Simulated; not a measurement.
# Na2O8V2Ca2, PBEsol +U: a self-consistent calculation at fixed positions

Program: an electronic-structure code (development build), plane waves with its own PAW datasets. The cell matches entry 1542196 of the Crystallography Open Database, at 1.008 times its volume per atom.

## Input

Lengths are in Å, energies in eV and positions fractional. Keys for the starting density, mixing and convergence are left out.

```yaml
crystal:
  lattice:
    - [2.93788407, 4.63995172, 0.0]
    - [2.93788407, -4.63995172, 0.0]
    - [0.0, 0.0, -7.14316933]
  atoms:
    - { symbol: Na, position: [0.5, 0.5, 0.0] }
    - { symbol: Na, position: [0.5, 0.5, 0.5] }
    - { symbol: O, position: [0.25, 0.75, 0.44] }
    - { symbol: O, position: [0.75, 0.25, 0.94] }
    - { symbol: O, position: [0.75, 0.25, 0.56] }
    - { symbol: O, position: [0.25, 0.75, 0.06] }
    - { symbol: O, position: [0.71, 0.82, 0.75] }
    - { symbol: O, position: [0.29, 0.18, 0.25] }
    - { symbol: O, position: [0.82, 0.71, 0.25] }
    - { symbol: O, position: [0.18, 0.29, 0.75] }
    - { symbol: V, position: [0.848, 0.152, 0.75], spin: 2.0 }
    - { symbol: V, position: [0.152, 0.848, 0.25], spin: 2.0 }
    - { symbol: Ca, position: [0.17, 0.83, 0.75] }
    - { symbol: Ca, position: [0.83, 0.17, 0.25] }
kpoints:
  mp_grid: { grid: [4, 4, 3], shift: [0.5, 0.5, 0.0] }
magnetization:
  spin_polarized: true
scf:
  occupations: { method: fermi_dirac, width: 0.0315 }
  lower_state_search: "off"
hamiltonian:
  pseudopotentials: { kind: paw }
  xc: pbesol
  hubbard:
    projectors: all-electron-ortho-atomic
    sites: [{ species: V, l: d, u_eff: 6.14 }]
basis:
  ecutwfc: 420
```

## Result

- Free energy: -16797.1731 eV per cell, -1199.7981 eV per atom (its zero depends on the PAW datasets)
- Energy extrapolated to zero smearing: -16797.1731 eV per cell
- Valence electrons: 112
- k-points at the start of the run: 12
- Spin: collinear, with every site's spin moment under 0.01 μB

Electrons near each atom are the smooth valence density's integral over a sphere (radii in Å: Na 1.40, O 0.95, V 1.40, Ca 1.40). The spheres may overlap, only waves up to 11 Å⁻¹ are summed, and the values aren't ionic charges.

| Atom | Electrons |
|---|---|
| Na 1 | 8.40 |
| Na 2 | 8.40 |
| O 3 | 5.79 |
| O 4 | 5.79 |
| O 5 | 5.79 |
| O 6 | 5.79 |
| O 7 | 5.77 |
| O 8 | 5.77 |
| O 9 | 5.77 |
| O 10 | 5.77 |
| V 11 | 16.00 |
| V 12 | 16.00 |
| Ca 13 | 8.42 |
| Ca 14 | 8.42 |

Long-wave Fourier components of the smooth valence density, as its integral over the cell times exp(-iG·r), in electrons:

| h k l | d, Å | Re | Im |
|---|---|---|---|
| 0 1 0 | 4.964 | 5.79 | 0.00 |
| 1 0 0 | 4.964 | 5.79 | 0.00 |
| 1 -1 0 | 4.640 | -4.36 | 0.00 |
| 0 1 1 | 4.077 | 12.2 | 0.00 |
| 0 1 -1 | 4.077 | -12.2 | 0.00 |
| 1 0 1 | 4.077 | -12.2 | 0.00 |
| 1 0 -1 | 4.077 | 12.2 | 0.00 |
| 1 -1 1 | 3.891 | -19.8 | 0.00 |
| 1 -1 -1 | 3.891 | 19.8 | 0.00 |
| 0 0 2 | 3.572 | -21.9 | 0.00 |
| 1 1 0 | 2.938 | 40.7 | 0.00 |
| 0 1 2 | 2.899 | -29.3 | 0.00 |
| 0 1 -2 | 2.899 | -29.3 | 0.00 |
| 1 0 2 | 2.899 | -29.3 | 0.00 |

This state isn't known to be the ground state.
